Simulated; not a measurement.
# Pb2V6, PBE with spin-orbit coupling: a self-consistent calculation at fixed positions

Program: an electronic-structure code (development build), plane waves with its own PAW datasets. The cell is strained, with displaced atoms. It was generated, and needn't be a real material.

## Input

Lengths are in Å, energies in eV and positions fractional. Keys for the starting density, mixing and convergence are left out.

```yaml
crystal:
  lattice:
    - [5.013577, 0.0353, 0.054645]
    - [0.0353, 4.976547, -0.03587]
    - [0.054645, -0.03587, 5.036163]
  atoms:
    - { symbol: Pb, position: [0.996022, 0.962375, 0.0155] }
    - { symbol: Pb, position: [0.503726, 0.498342, 0.495219] }
    - { symbol: V, position: [0.218551, 0.994953, 0.529916], spin: 2, spin_axis: [0.01085, -0.00712, 0.99992] }
    - { symbol: V, position: [0.516638, 0.733381, 0.979735], spin: 2, spin_axis: [0.01085, -0.00712, 0.99992] }
    - { symbol: V, position: [0.746679, 0.019637, 0.499515], spin: 2, spin_axis: [0.01085, -0.00712, 0.99992] }
    - { symbol: V, position: [0.531508, 0.257043, 0.990405], spin: 2, spin_axis: [0.01085, -0.00712, 0.99992] }
    - { symbol: V, position: [0.003335, 0.498994, 0.75867], spin: 2, spin_axis: [0.01085, -0.00712, 0.99992] }
    - { symbol: V, position: [0.005871, 0.507438, 0.26523], spin: 2, spin_axis: [0.01085, -0.00712, 0.99992] }
kpoints:
  mp_grid: { grid: [4, 4, 4], shift: [0.0, 0.0, 0.5] }
magnetization:
  noncollinear: true
  spin_orbit: true
scf:
  occupations: { method: fermi_dirac, width: 0.0703 }
hamiltonian:
  pseudopotentials: { kind: paw_fr }
  xc: pbe
basis:
  ecutwfc: 420
```

## Result

- Free energy: -41362.6662 eV per cell, -5170.3333 eV per atom (its zero depends on the PAW datasets)
- Energy extrapolated to zero smearing: -41362.5804 eV per cell
- Valence electrons: 106
- k-points at the start of the run: 64
- Spin: spinor wavefunctions, with every site's spin moment under 0.01 μB

Electrons near each atom are the smooth valence density's integral over a sphere (radii in Å: Pb 1.40, V 1.40). The spheres may overlap, only waves up to 11 Å⁻¹ are summed, and the values aren't ionic charges.

| Atom | Electrons |
|---|---|
| Pb 1 | 12.58 |
| Pb 2 | 12.55 |
| V 3 | 12.30 |
| V 4 | 12.36 |
| V 5 | 12.34 |
| V 6 | 12.29 |
| V 7 | 12.33 |
| V 8 | 12.33 |

Long-wave Fourier components of the smooth valence density, as the integral over the cell of the density times exp(-iG·r), in electrons:

| h k l | d, Å | Re | Im |
|---|---|---|---|
| 0 0 1 | 5.035 | -0.42 | 2.72 |
| 1 0 0 | 5.012 | 2.20 | 3.42 |
| 0 1 0 | 4.976 | -2.01 | 1.84 |
| 1 0 1 | 3.592 | -1.47 | 0.55 |
| 0 1 -1 | 3.565 | -2.23 | 1.92 |
| 1 1 0 | 3.557 | 3.98 | 3.02 |
| 1 0 -1 | 3.514 | -4.31 | 4.46 |
| 0 1 1 | 3.514 | -2.24 | 3.83 |
| 1 -1 0 | 3.506 | -0.67 | -2.03 |
| 1 -1 1 | 2.912 | 0.99 | -2.13 |
| 1 1 1 | 2.912 | 2.18 | 0.89 |
| 1 1 -1 | 2.898 | -3.47 | 1.89 |
| 1 -1 -1 | 2.843 | -0.10 | -1.01 |
| 0 0 2 | 2.517 | 26.0 | 1.44 |

This state isn't known to be the ground state.
